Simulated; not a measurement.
# O4Zr2, B3LYP5: a self-consistent calculation at fixed positions

Program: an electronic-structure code (development build), plane waves with its own PAW datasets. The cell is strained, with displaced atoms. It was generated, and needn't be a real material.

## Input

Lengths are in Å, energies in eV and positions fractional. Keys for the starting density, mixing and convergence are left out.

```yaml
crystal:
  lattice:
    - [3.55120067, 0.0243024, -0.03118962]
    - [0.0243024, 3.47840037, 0.00873248]
    - [-0.04499879, 0.01259878, 5.05314971]
  atoms:
    - { symbol: O, position: [0.00030372, 0.48675495, 0.05411444] }
    - { symbol: O, position: [0.00174171, 0.50412267, 0.55207087] }
    - { symbol: O, position: [0.50196237, 0.00241468, 0.4509789] }
    - { symbol: O, position: [0.50205285, 0.0027586, 0.9564229] }
    - { symbol: Zr, position: [0.99277231, 0.00080787, 0.00198525] }
    - { symbol: Zr, position: [0.50635698, 0.49878828, 0.49701846] }
kpoints:
  mp_grid: { grid: [3, 3, 2], shift: [0, 0, 0] }
magnetization:
  spin_polarized: false
scf:
  occupations: { method: fermi_dirac, width: 0.0575 }
hamiltonian:
  pseudopotentials: { kind: paw }
  xc: b3lyp5
basis:
  ecutwfc: 420
```

## Result

The hybrid ran on the mesh above. Its free energy and density were then corrected to a 5×5×4 mesh, by adding the change that a BLYP run showed between the two meshes.

- Free energy: -10655.2607 eV per cell, -1775.8768 eV per atom (its zero depends on the PAW datasets)
- Valence electrons: 48
- k-points at the start of the run: 10
- Spin: not polarised

Electrons near each atom are the smooth valence density's integral over a sphere (radii in Å: O 0.95, Zr 1.40). The spheres may overlap, only waves up to 11 Å⁻¹ are summed, and the values aren't ionic charges.

| Atom | Electrons |
|---|---|
| O 1 | 6.18 |
| O 2 | 6.10 |
| O 3 | 6.19 |
| O 4 | 6.12 |
| Zr 5 | 12.41 |
| Zr 6 | 12.37 |

Long-wave Fourier components of the smooth valence density, as its integral over the cell times exp(-iG·r), in electrons:

| h k l | d, Å | Re | Im |
|---|---|---|---|
| 0 0 1 | 5.053 | 0.04 | -0.51 |
| 1 0 0 | 3.550 | 0.00 | 0.66 |
| 0 1 0 | 3.478 | 0.03 | -0.54 |
| 1 0 -1 | 2.929 | 11.5 | -0.06 |
| 1 0 1 | 2.881 | 11.3 | 0.20 |
| 0 1 1 | 2.872 | 11.2 | -0.51 |
| 0 1 -1 | 2.858 | 11.5 | -0.40 |
| 0 0 2 | 2.526 | 23.3 | -0.50 |
| 1 1 0 | 2.502 | -6.82 | 0.09 |
| 1 -1 0 | 2.467 | -6.79 | 0.27 |
| 1 1 -1 | 2.250 | 0.13 | -0.14 |
| 1 1 1 | 2.234 | -0.15 | -0.05 |
| 1 -1 -1 | 2.231 | -0.13 | 0.68 |
| 1 -1 1 | 2.203 | 0.11 | 0.76 |

This state isn't known to be the ground state.
